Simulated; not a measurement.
# Ag2Cu2Se4, PBE +U: a self-consistent calculation at fixed positions

Program: an electronic-structure code (development build), plane waves with its own PAW datasets. The cell is disordered. It was generated, and needn't be a real material.

## Input

Lengths are in Å, energies in eV and positions fractional. Keys for the starting density, mixing and convergence are left out.

```yaml
crystal:
  lattice:
    - [4.072674, 0.716966, -3.619495]
    - [0.717151, 6.344421, -1.208035]
    - [1.393932, 0.219668, 5.359564]
  atoms:
    - { symbol: Ag, position: [0.128736, 0.055337, 0.777465] }
    - { symbol: Ag, position: [0.762226, 0.493684, 0.501537] }
    - { symbol: Cu, position: [0.771553, 0.804416, 0.171392], spin: 1.0 }
    - { symbol: Cu, position: [0.75654, 0.21939, 0.047279], spin: 1.0 }
    - { symbol: Se, position: [0.186555, 0.51151, 0.025425] }
    - { symbol: Se, position: [0.27852, 0.868569, 0.281829] }
    - { symbol: Se, position: [0.295296, 0.615792, 0.639803] }
    - { symbol: Se, position: [0.427595, 0.22563, 0.439] }
kpoints:
  mp_grid: { grid: [4, 3, 4], shift: [0.0, 0.0, 0.0] }
magnetization:
  spin_polarized: true
scf:
  occupations: { method: fermi_dirac, width: 0.0303 }
  lower_state_search: "off"
hamiltonian:
  pseudopotentials: { kind: paw }
  xc: pbe
  hubbard:
    projectors: all-electron-ortho-atomic
    sites: [{ species: Cu, l: d, u_eff: 5.98 }]
basis:
  ecutwfc: 420
```

## Result

- Free energy: -50303.2924 eV per cell, -6287.9116 eV per atom (its zero depends on the PAW datasets)
- Energy extrapolated to zero smearing: -50303.2866 eV per cell
- Valence electrons: 140
- k-points at the start of the run: 26
- Spin: collinear, with every site's spin moment under 0.01 μB

Electrons near each atom are the smooth valence density's integral over a sphere (radii in Å: Ag 1.40, Cu 1.40, Se 1.40). The spheres may overlap, only waves up to 11 Å⁻¹ are summed, and the values aren't ionic charges.

| Atom | Electrons |
|---|---|
| Ag 1 | 17.87 |
| Ag 2 | 17.94 |
| Cu 3 | 18.13 |
| Cu 4 | 18.09 |
| Se 5 | 14.91 |
| Se 6 | 14.93 |
| Se 7 | 14.93 |
| Se 8 | 14.87 |

Long-wave Fourier components of the smooth valence density, as its integral over the cell times exp(-iG·r), in electrons:

| h k l | d, Å | Re | Im |
|---|---|---|---|
| 0 1 0 | 6.125 | -4.80 | -0.24 |
| 0 0 1 | 4.958 | 0.48 | -14.0 |
| 1 0 0 | 4.668 | 2.16 | -6.25 |
| 1 0 -1 | 4.519 | -2.15 | -1.21 |
| 1 1 0 | 4.453 | 14.7 | 0.09 |
| 1 1 -1 | 4.218 | -7.35 | 0.33 |
| 0 1 1 | 3.933 | 24.6 | -9.29 |
| 0 1 -1 | 3.779 | 0.96 | 3.31 |
| 1 -1 0 | 3.251 | -5.75 | -9.12 |
| 1 -1 -1 | 3.244 | 0.00 | 23.5 |
| 0 2 0 | 3.063 | -1.71 | -8.27 |
| 1 2 0 | 3.039 | 5.89 | -26.0 |
| 1 2 -1 | 2.927 | 1.90 | -37.0 |
| 1 0 1 | 2.838 | 36.3 | 18.6 |

This state isn't known to be the ground state.
